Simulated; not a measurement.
# Cl8Cu2Rb4, PBE: a self-consistent calculation at fixed positions

Program: an electronic-structure code (development build), plane waves with its own PAW datasets. The cell matches entry 1528214 of the Crystallography Open Database, at 1.011 times its volume per atom.

## Input

Lengths are in Å, energies in eV and positions fractional. Keys for the starting density, mixing and convergence are left out.

```yaml
crystal:
  lattice:
    - [0.0, 7.224354, 0.0]
    - [7.79652, -3.612177, 0.0]
    - [0.0, 0.0, -7.214316]
  atoms:
    - { symbol: Cl, position: [0.1496, 0.2992, 0.0] }
    - { symbol: Cl, position: [0.3504, 0.7008, 0.5] }
    - { symbol: Cl, position: [0.8504, 0.7008, 0.0] }
    - { symbol: Cl, position: [0.6496, 0.2992, 0.5] }
    - { symbol: Cl, position: [0.234, 1.0, 0.768] }
    - { symbol: Cl, position: [0.266, 1.0, 0.268] }
    - { symbol: Cl, position: [0.766, 1.0, 0.232] }
    - { symbol: Cl, position: [0.734, 1.0, 0.732] }
    - { symbol: Cu, position: [0.0, 0.0, 0.0] }
    - { symbol: Cu, position: [0.5, 1.0, 0.5] }
    - { symbol: Rb, position: [0.3584, 0.7168, 0.0] }
    - { symbol: Rb, position: [0.1416, 0.2832, 0.5] }
    - { symbol: Rb, position: [0.6416, 0.2832, 0.0] }
    - { symbol: Rb, position: [0.8584, 0.7168, 0.5] }
kpoints:
  mp_grid: { grid: [3, 3, 3], shift: [0.0, 0.0, 0.5] }
magnetization:
  spin_polarized: false
scf:
  occupations: { method: fermi_dirac }
  lower_state_search: "off"
hamiltonian:
  pseudopotentials: { kind: paw }
  xc: pbe
basis:
  ecutwfc: 420
```

## Result

- Free energy: -34974.6486 eV per cell, -2498.1892 eV per atom (its zero depends on the PAW datasets)
- Energy extrapolated to zero smearing: -34974.5381 eV per cell
- Valence electrons: 130
- k-points at the start of the run: 8
- Spin: not polarised

Electrons near each atom are the smooth valence density's integral over a sphere (radii in Å: Cl 1.28, Cu 1.40, Rb 1.40). The spheres may overlap, only waves up to 11 Å⁻¹ are summed, and the values aren't ionic charges.

| Atom | Electrons |
|---|---|
| Cl 1 | 6.21 |
| Cl 2 | 6.21 |
| Cl 3 | 6.21 |
| Cl 4 | 6.21 |
| Cl 5 | 6.21 |
| Cl 6 | 6.21 |
| Cl 7 | 6.21 |
| Cl 8 | 6.21 |
| Cu 9 | 18.37 |
| Cu 10 | 18.37 |
| Rb 11 | 7.45 |
| Rb 12 | 7.45 |
| Rb 13 | 7.45 |
| Rb 14 | 7.45 |

Long-wave Fourier components of the smooth valence density, as its integral over the cell times exp(-iG·r), in electrons:

| h k l | d, Å | Re | Im |
|---|---|---|---|
| 0 1 0 | 7.796 | 47.6 | 0.00 |
| 1 0 1 | 4.851 | 30.7 | 0.00 |
| 1 0 -1 | 4.851 | 30.7 | 0.00 |
| 1 -1 1 | 4.851 | 30.7 | 0.00 |
| 1 -1 -1 | 4.851 | 30.7 | 0.00 |
| 0 2 0 | 3.898 | 14.9 | 0.00 |
| 1 1 1 | 3.642 | 32.6 | 0.00 |
| 1 1 -1 | 3.642 | 32.6 | 0.00 |
| 1 -2 1 | 3.642 | 32.6 | 0.00 |
| 1 -2 -1 | 3.642 | 32.6 | 0.00 |
| 2 -1 0 | 3.612 | 51.8 | 0.00 |
| 0 0 2 | 3.607 | 51.8 | 0.00 |
| 2 0 0 | 3.277 | 5.66 | 0.00 |
| 2 -2 0 | 3.277 | 5.66 | 0.00 |

This state isn't known to be the ground state.
